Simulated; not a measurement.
# Ti2Rh6F3KMn, r2SCAN: a self-consistent calculation at fixed positions

Program: an electronic-structure code (development build), plane waves with its own PAW datasets. The cell is a stack of two films. It was generated, and needn't be a real material.

## Input

Lengths are in Å, energies in eV and positions fractional. Keys for the starting density, mixing and convergence are left out.

```yaml
crystal:
  lattice:
    - [4.018363, -0.010942, 0.00958]
    - [0.010942, -3.969435, -0.022132]
    - [0.029295, 0.067681, 12.234614]
  atoms:
    - { symbol: Ti, position: [0.553767, 0.906256, 0.212212] }
    - { symbol: Ti, position: [0.543461, 0.87897, 0.495483] }
    - { symbol: Rh, position: [0.548645, 0.392193, 0.069307] }
    - { symbol: Rh, position: [0.539016, 0.397004, 0.358465] }
    - { symbol: Rh, position: [0.043737, 0.901889, 0.069566] }
    - { symbol: Rh, position: [0.040599, 0.896804, 0.352339] }
    - { symbol: Rh, position: [0.023892, 0.396108, 0.215734] }
    - { symbol: Rh, position: [0.04378, 0.3852, 0.492127] }
    - { symbol: F, position: [0.066243, 0.06302, 0.861295] }
    - { symbol: F, position: [0.069969, 0.572885, 0.670533] }
    - { symbol: F, position: [0.572815, 0.079207, 0.669892] }
    - { symbol: K, position: [0.565643, 0.570801, 0.861379] }
    - { symbol: Mn, position: [0.068591, 0.064871, 0.665027] }
kpoints:
  mp_grid: { grid: [5, 5, 2], shift: [0.0, 0.0, 0.5] }
magnetization:
  spin_polarized: false
scf:
  occupations: { method: fermi_dirac }
  lower_state_search: "off"
hamiltonian:
  pseudopotentials: { kind: paw }
  xc: r2scan
basis:
  ecutwfc: 500
```

## Result

- Free energy: -51378.9391 eV per cell, -3952.2261 eV per atom (its zero depends on the PAW datasets)
- Energy extrapolated to zero smearing: -51378.7245 eV per cell
- Valence electrons: 171
- k-points at the start of the run: 25
- Spin: not polarised

Electrons near each atom are the smooth valence density's integral over a sphere (radii in Å: Ti 1.40, Rh 1.40, F 0.96, K 1.40, Mn 1.40). The spheres may overlap, only waves up to 11 Å⁻¹ are summed, and the values aren't ionic charges.

| Atom | Electrons |
|---|---|
| Ti 1 | 11.11 |
| Ti 2 | 10.89 |
| Rh 3 | 16.27 |
| Rh 4 | 16.56 |
| Rh 5 | 16.18 |
| Rh 6 | 16.57 |
| Rh 7 | 16.50 |
| Rh 8 | 16.45 |
| F 9 | 6.67 |
| F 10 | 6.76 |
| F 11 | 6.75 |
| K 12 | 7.89 |
| Mn 13 | 14.71 |

Long-wave Fourier components of the smooth valence density, as its integral over the cell times exp(-iG·r), in electrons:

| h k l | d, Å | Re | Im |
|---|---|---|---|
| 0 0 1 | 12.234 | -16.2 | -32.0 |
| 0 0 2 | 6.117 | -1.54 | -11.7 |
| 0 0 3 | 4.078 | 8.38 | -15.7 |
| 1 0 0 | 4.018 | 19.6 | -4.82 |
| 0 1 0 | 3.969 | 5.04 | -10.8 |
| 1 0 1 | 3.823 | -3.20 | 8.40 |
| 1 0 -1 | 3.812 | -13.2 | -0.03 |
| 0 1 -1 | 3.788 | -2.71 | -7.68 |
| 0 1 1 | 3.763 | -0.98 | 16.2 |
| 1 0 2 | 3.366 | -8.80 | -8.81 |
| 1 0 -2 | 3.351 | -3.05 | 10.5 |
| 0 1 -2 | 3.347 | -0.65 | 10.1 |
| 0 1 2 | 3.313 | -10.6 | -7.10 |
| 0 0 4 | 3.058 | -14.1 | 0.76 |

This state isn't known to be the ground state.
